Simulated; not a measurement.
# Tl2S4Cr2, r2SCAN +U: a self-consistent calculation at fixed positions

Program: an electronic-structure code (development build), plane waves with its own PAW datasets. The cell matches entry 1530653 of the Crystallography Open Database, at 1.042 times its volume per atom.

## Input

Lengths are in Å, energies in eV and positions fractional. Keys for the starting density, mixing and convergence are left out.

```yaml
crystal:
  lattice:
    - [1.79354252, -1.03550973, 14.81608062]
    - [-1.79354252, 1.03549959, 7.40804031]
    - [1.79354252, 3.10650892, 0.0]
  atoms:
    - { symbol: Tl, position: [0.1667, 0.1667, 0.0] }
    - { symbol: Tl, position: [0.6667, 0.1667, 0.5] }
    - { symbol: S, position: [0.39, 0.39, 0.0] }
    - { symbol: S, position: [0.89, 0.39, 0.5] }
    - { symbol: Cr, position: [0.0, 0.0, 0.0] }
    - { symbol: Cr, position: [0.5, 0.0, 0.5] }
    - { symbol: S, position: [0.11, 0.61, 0.5] }
    - { symbol: S, position: [0.61, 0.61, 0.0] }
kpoints:
  mp_grid: { grid: [3, 6, 5], shift: [0.5, 0.0, 0.5] }
magnetization:
  spin_polarized: true
scf:
  occupations: { method: gaussian, width: 0.0772 }
hamiltonian:
  pseudopotentials: { kind: paw }
  xc: r2scan
  hubbard:
    projectors: all-electron-ortho-atomic
    sites: [{ species: Cr, l: d, u_eff: 4.35 }]
basis:
  ecutwfc: 500
```

## Result

- Free energy: -33307.8441 eV per cell, -4163.4805 eV per atom (its zero depends on the PAW datasets)
- Energy extrapolated to zero smearing: -33307.8439 eV per cell
- Valence electrons: 78
- k-points at the start of the run: 30
- Spin: collinear
- Total spin moment of the cell: about 6.0 μB

Electrons near each atom are the smooth valence density's integral over a sphere (radii in Å: Tl 1.40, S 1.32, Cr 1.40). The spheres may overlap, only waves up to 11 Å⁻¹ are summed, and the values aren't ionic charges. The spin moments are the program's own, from other spheres that don't overlap.

| Atom | Electrons | Spin moment, μB |
|---|---|---|
| Tl 1 | 11.17 | -0.01 |
| Tl 2 | 11.17 | -0.01 |
| S 3 | 5.44 | -0.19 |
| S 4 | 5.44 | -0.19 |
| Cr 5 | 13.31 | 3.10 |
| Cr 6 | 13.31 | 3.10 |
| S 7 | 5.44 | -0.18 |
| S 8 | 5.44 | -0.18 |

Long-wave Fourier components of the smooth valence density, as the integral over the cell of the density times exp(-iG·r), in electrons:

| h k l | d, Å | Re | Im |
|---|---|---|---|
| 2 1 0 | 7.408 | 13.1 | 0.02 |
| 4 2 0 | 3.704 | 29.8 | -0.02 |
| 1 0 1 | 3.077 | 17.4 | -12.3 |
| 1 0 -1 | 3.077 | 17.4 | -12.3 |
| 0 1 0 | 3.077 | 17.4 | -12.3 |
| 1 1 1 | 2.992 | 13.7 | -12.0 |
| 1 1 -1 | 2.992 | 13.7 | -12.0 |
| 2 0 0 | 2.992 | 13.7 | -12.0 |
| 3 1 1 | 2.712 | 3.09 | 10.8 |
| 3 1 -1 | 2.712 | 3.09 | 10.8 |
| 2 2 0 | 2.712 | 3.09 | 10.8 |
| 3 2 1 | 2.546 | 29.4 | 9.92 |
| 3 2 -1 | 2.546 | 29.4 | 9.92 |
| 4 1 0 | 2.546 | 29.4 | 9.92 |

This state isn't known to be the ground state.
